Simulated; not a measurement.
# Pd2Hf4, r2SCAN: a self-consistent calculation at fixed positions

Program: an electronic-structure code (development build), plane waves with its own PAW datasets. The cell is a slab in vacuum. It was generated, and needn't be a real material.

## Input

Lengths are in Å, energies in eV and positions fractional. Keys for the starting density, mixing and convergence are left out.

```yaml
crystal:
  lattice:
    - [5.453321, 0.0, 0.0]
    - [0.087892, 6.777332, 0.0]
    - [0.0, 0.0, 19.31452227]
  atoms:
    - { symbol: Pd, position: [0.650119, 0.599003, 0.55869772] }
    - { symbol: Pd, position: [0.166013, 0.608081, 0.55991663] }
    - { symbol: Hf, position: [0.938811, 0.949705, 0.50368734] }
    - { symbol: Hf, position: [0.410493, 0.255544, 0.50367225] }
    - { symbol: Hf, position: [0.426341, 0.749233, 0.44625003] }
    - { symbol: Hf, position: [0.929015, 0.415905, 0.44008337] }
kpoints:
  mp_grid: { grid: [4, 3, 1], shift: [0.5, 0.0, 0.0] }
magnetization:
  spin_polarized: false
scf:
  occupations: { method: gaussian, width: 0.0312 }
  lower_state_search: "off"
hamiltonian:
  pseudopotentials: { kind: paw }
  xc: r2scan
efield:
  axis: 3
  dipole_correction: true
  amplitude: -0.194
basis:
  ecutwfc: 500
```

## Result

- Free energy: -76895.6149 eV per cell, -12815.9358 eV per atom (its zero depends on the PAW datasets)
- Energy extrapolated to zero smearing: -76895.6097 eV per cell
- Valence electrons: 140
- k-points at the start of the run: 6
- Spin: not polarised

Electrons near each atom are the smooth valence density's integral over a sphere (radii in Å: Pd 1.40, Hf 1.40). The spheres may overlap, only waves up to 11 Å⁻¹ are summed, and the values aren't ionic charges.

| Atom | Electrons |
|---|---|
| Pd 1 | 17.27 |
| Pd 2 | 17.28 |
| Hf 3 | 23.64 |
| Hf 4 | 23.66 |
| Hf 5 | 23.69 |
| Hf 6 | 23.64 |

Long-wave Fourier components of the smooth valence density, as its integral over the cell times exp(-iG·r), in electrons:

| h k l | d, Å | Re | Im |
|---|---|---|---|
| 0 0 1 | 19.314 | -133 | -3.72 |
| 0 0 2 | 9.657 | 112 | 6.74 |
| 0 1 0 | 6.777 | -25.0 | 15.3 |
| 0 0 3 | 6.438 | -83.5 | -8.60 |
| 0 1 1 | 6.395 | 18.1 | -14.9 |
| 0 1 -1 | 6.395 | 25.0 | -11.7 |
| 0 1 2 | 5.548 | -6.17 | 10.5 |
| 0 1 -2 | 5.548 | -18.1 | 5.03 |
| 1 0 0 | 5.453 | 0.67 | -4.82 |
| 1 0 1 | 5.248 | 0.23 | 3.64 |
| 1 0 -1 | 5.248 | -1.16 | 5.92 |
| 0 0 4 | 4.829 | 52.3 | 9.09 |
| 1 0 2 | 4.748 | -1.25 | -2.74 |
| 1 0 -2 | 4.748 | 1.08 | -6.56 |

This state isn't known to be the ground state.
